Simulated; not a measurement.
# Se2PrRb, PBE +U: a self-consistent calculation at fixed positions

Program: an electronic-structure code (development build), plane waves with its own PAW datasets. The cell is a slab in vacuum. It was generated, and needn't be a real material.

## Input

Lengths are in Å, energies in eV and positions fractional. Keys for the starting density, mixing and convergence are left out.

```yaml
crystal:
  lattice:
    - [4.363578, 0.0, 0.0]
    - [-2.211905, -3.783359, 0.0]
    - [0.0, 0.0, 20.736967]
  atoms:
    - { symbol: Se, position: [0.813682, 0.213933, 0.027734] }
    - { symbol: Se, position: [0.442973, 0.590784, 0.27773] }
    - { symbol: Pr, position: [0.786087, 0.23547, 0.359498], spin: 2.0 }
    - { symbol: Rb, position: [0.122207, 0.875043, 0.1498] }
kpoints:
  mp_grid: { grid: [5, 5, 1], shift: [0.5, 0.0, 0.0] }
magnetization:
  spin_polarized: true
scf:
  occupations: { method: gaussian, width: 0.035 }
hamiltonian:
  pseudopotentials: { kind: paw }
  xc: pbe
  hubbard:
    projectors: all-electron-ortho-atomic
    sites: [{ species: Pr, l: f, u_eff: 6.55 }]
basis:
  ecutwfc: 420
```

## Result

- Free energy: -21140.9901 eV per cell, -5285.2475 eV per atom (its zero depends on the PAW datasets)
- Energy extrapolated to zero smearing: -21140.9882 eV per cell
- Valence electrons: 54
- k-points at the start of the run: 13
- Spin: collinear
- Total spin moment of the cell: about 4.6 μB

Electrons near each atom are the smooth valence density's integral over a sphere (radii in Å: Se 1.40, Pr 1.40, Rb 1.40). The spheres may overlap, only waves up to 11 Å⁻¹ are summed, and the values aren't ionic charges. The spin moments are the program's own, from other spheres that don't overlap.

| Atom | Electrons | Spin moment, μB |
|---|---|---|
| Se 1 | 14.62 | 1.13 |
| Se 2 | 15.01 | 0.00 |
| Pr 3 | 10.25 | 2.29 |
| Rb 4 | 7.45 | 0.01 |

Eigenvalues of the Hubbard occupation matrices (spin up; spin down):

- Pr 3 4f: 0.00 0.00 0.01 0.01 0.02 1.00 1.00; 0.00 0.00 0.00 0.00 0.00 0.00 0.00

Long-wave Fourier components of the smooth valence density, as the integral over the cell of the density times exp(-iG·r), in electrons:

| h k l | d, Å | Re | Im |
|---|---|---|---|
| 0 0 1 | 20.737 | 10.1 | -35.2 |
| 0 0 2 | 10.368 | -4.83 | 3.86 |
| 0 0 3 | 6.912 | 22.6 | -1.84 |
| 0 0 4 | 5.184 | 7.31 | -17.7 |
| 0 0 5 | 4.147 | 0.45 | -4.81 |
| 1 -1 0 | 3.793 | -9.29 | 14.1 |
| 0 1 0 | 3.783 | -3.22 | -8.68 |
| 1 0 0 | 3.767 | -1.35 | 10.3 |
| 1 -1 1 | 3.731 | 1.62 | 0.52 |
| 1 -1 -1 | 3.731 | -15.3 | 1.35 |
| 0 1 1 | 3.722 | 8.32 | -0.14 |
| 0 1 -1 | 3.722 | 4.23 | -12.6 |
| 1 0 1 | 3.706 | 7.97 | 11.7 |
| 1 0 -1 | 3.706 | 7.84 | -0.79 |

A later search on this cell and these settings reached a lower state, so the state above isn't the ground state. An open f shell has many self-consistent states, and a run often ends in a higher one.
